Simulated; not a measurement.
# Pt24Hf8, a composed functional: a self-consistent calculation at fixed positions

Program: an electronic-structure code (development build), plane waves with its own PAW datasets. The cell is a slab in vacuum. It was generated, and needn't be a real material.

## Input

Lengths are in Å, energies in eV and positions fractional. Keys for the starting density, mixing and convergence are left out.

```yaml
crystal:
  lattice:
    - [10.90021, 0.0, 0.0]
    - [1.59796, -5.48898, 0.0]
    - [0.0, 0.0, 24.12778647]
  atoms:
    - { symbol: Pt, position: [0.827384, 0.696469, 0.45570278] }
    - { symbol: Pt, position: [0.600693, 0.270973, 0.63494314] }
    - { symbol: Pt, position: [0.439367, 0.38543, 0.37064806] }
    - { symbol: Pt, position: [0.224233, 0.97811, 0.54512688] }
    - { symbol: Pt, position: [0.949758, 0.391501, 0.37202692] }
    - { symbol: Pt, position: [0.71152, 0.978929, 0.54458627] }
    - { symbol: Pt, position: [0.440257, 0.902562, 0.37350421] }
    - { symbol: Pt, position: [0.214901, 0.492607, 0.54615965] }
    - { symbol: Pt, position: [0.823351, 0.197291, 0.45558638] }
    - { symbol: Pt, position: [0.599425, 0.777146, 0.63684307] }
    - { symbol: Pt, position: [0.327671, 0.193218, 0.45724179] }
    - { symbol: Pt, position: [0.105519, 0.774903, 0.6340049] }
    - { symbol: Hf, position: [0.065076, 0.320053, 0.4711241] }
    - { symbol: Hf, position: [0.831585, 0.923425, 0.64770908] }
    - { symbol: Hf, position: [0.601344, 0.063479, 0.4444571] }
    - { symbol: Hf, position: [0.369373, 0.650874, 0.6202179] }
    - { symbol: Hf, position: [0.942215, 0.896365, 0.3703012] }
    - { symbol: Hf, position: [0.713892, 0.47226, 0.54348631] }
    - { symbol: Hf, position: [0.328973, 0.672057, 0.45714648] }
    - { symbol: Hf, position: [0.103071, 0.27206, 0.63508142] }
    - { symbol: Pt, position: [0.173151, 0.534286, 0.3831398] }
    - { symbol: Pt, position: [0.941805, 0.116881, 0.55931074] }
    - { symbol: Pt, position: [0.703989, 0.790322, 0.35229092] }
    - { symbol: Pt, position: [0.478344, 0.369113, 0.53129535] }
    - { symbol: Pt, position: [0.060435, 0.838714, 0.47457788] }
    - { symbol: Pt, position: [0.828429, 0.41274, 0.64693099] }
    - { symbol: Pt, position: [0.70763, 0.270653, 0.35351353] }
    - { symbol: Pt, position: [0.482166, 0.859262, 0.53128988] }
    - { symbol: Pt, position: [0.171573, 0.029606, 0.38482489] }
    - { symbol: Pt, position: [0.951192, 0.613928, 0.56043335] }
    - { symbol: Pt, position: [0.592401, 0.563156, 0.44482037] }
    - { symbol: Pt, position: [0.371813, 0.146441, 0.62096553] }
kpoints:
  mp_grid: { grid: [2, 4, 1], shift: [0.0, 0.0, 0.0] }
magnetization:
  spin_polarized: false
scf:
  occupations: { method: fermi_dirac }
  lower_state_search: "off"
hamiltonian:
  pseudopotentials: { kind: paw }
  xc: { exchange: r2scan, correlation: pbe }
efield:
  axis: 3
  dipole_correction: true
basis:
  ecutwfc: 500
```

## Result

- Free energy: -426700.9253 eV per cell, -13334.4039 eV per atom (its zero depends on the PAW datasets)
- Energy extrapolated to zero smearing: -426700.6452 eV per cell
- Valence electrons: 640
- k-points at the start of the run: 6
- Spin: not polarised

Electrons near each atom are the smooth valence density's integral over a sphere (radii in Å: Pt 1.40, Hf 1.40). The spheres may overlap, only waves up to 11 Å⁻¹ are summed, and the values aren't ionic charges.

| Atom | Electrons |
|---|---|
| Pt 1 | 17.16 |
| Pt 2 | 17.02 |
| Pt 3 | 16.97 |
| Pt 4 | 17.21 |
| Pt 5 | 17.05 |
| Pt 6 | 17.20 |
| Pt 7 | 16.98 |
| Pt 8 | 17.22 |
| Pt 9 | 17.22 |
| Pt 10 | 16.99 |
| Pt 11 | 17.23 |
| Pt 12 | 17.05 |
| Hf 13 | 24.07 |
| Hf 14 | 23.82 |
| Hf 15 | 24.09 |
| Hf 16 | 23.90 |
| Hf 17 | 23.88 |
| Hf 18 | 24.06 |
| Hf 19 | 24.14 |
| Hf 20 | 23.77 |
| Pt 21 | 17.04 |
| Pt 22 | 17.18 |
| Pt 23 | 16.91 |
| Pt 24 | 17.24 |
| Pt 25 | 17.19 |
| Pt 26 | 17.04 |
| Pt 27 | 16.91 |
| Pt 28 | 17.19 |
| Pt 29 | 17.05 |
| Pt 30 | 17.15 |
| Pt 31 | 17.21 |
| Pt 32 | 17.03 |

Long-wave Fourier components of the smooth valence density, as its integral over the cell times exp(-iG·r), in electrons:

| h k l | d, Å | Re | Im |
|---|---|---|---|
| 0 0 1 | 24.128 | -518 | 13.1 |
| 0 0 2 | 12.064 | 233 | -11.2 |
| 1 0 0 | 10.466 | 6.58 | 20.8 |
| 1 0 1 | 9.601 | -0.11 | -6.20 |
| 1 0 -1 | 9.601 | -3.79 | -10.2 |
| 0 0 3 | 8.043 | 34.2 | -6.69 |
| 1 0 2 | 7.905 | -9.37 | -15.6 |
| 1 0 -2 | 7.905 | -6.38 | -15.4 |
| 1 0 3 | 6.377 | 12.2 | 19.8 |
| 1 0 -3 | 6.377 | 16.1 | 27.1 |
| 0 0 4 | 6.032 | -143 | 26.7 |
| 1 1 0 | 5.539 | 10.5 | 6.60 |
| 0 1 0 | 5.489 | 3.44 | -0.78 |
| 1 1 1 | 5.399 | -0.18 | -0.85 |

This state isn't known to be the ground state.
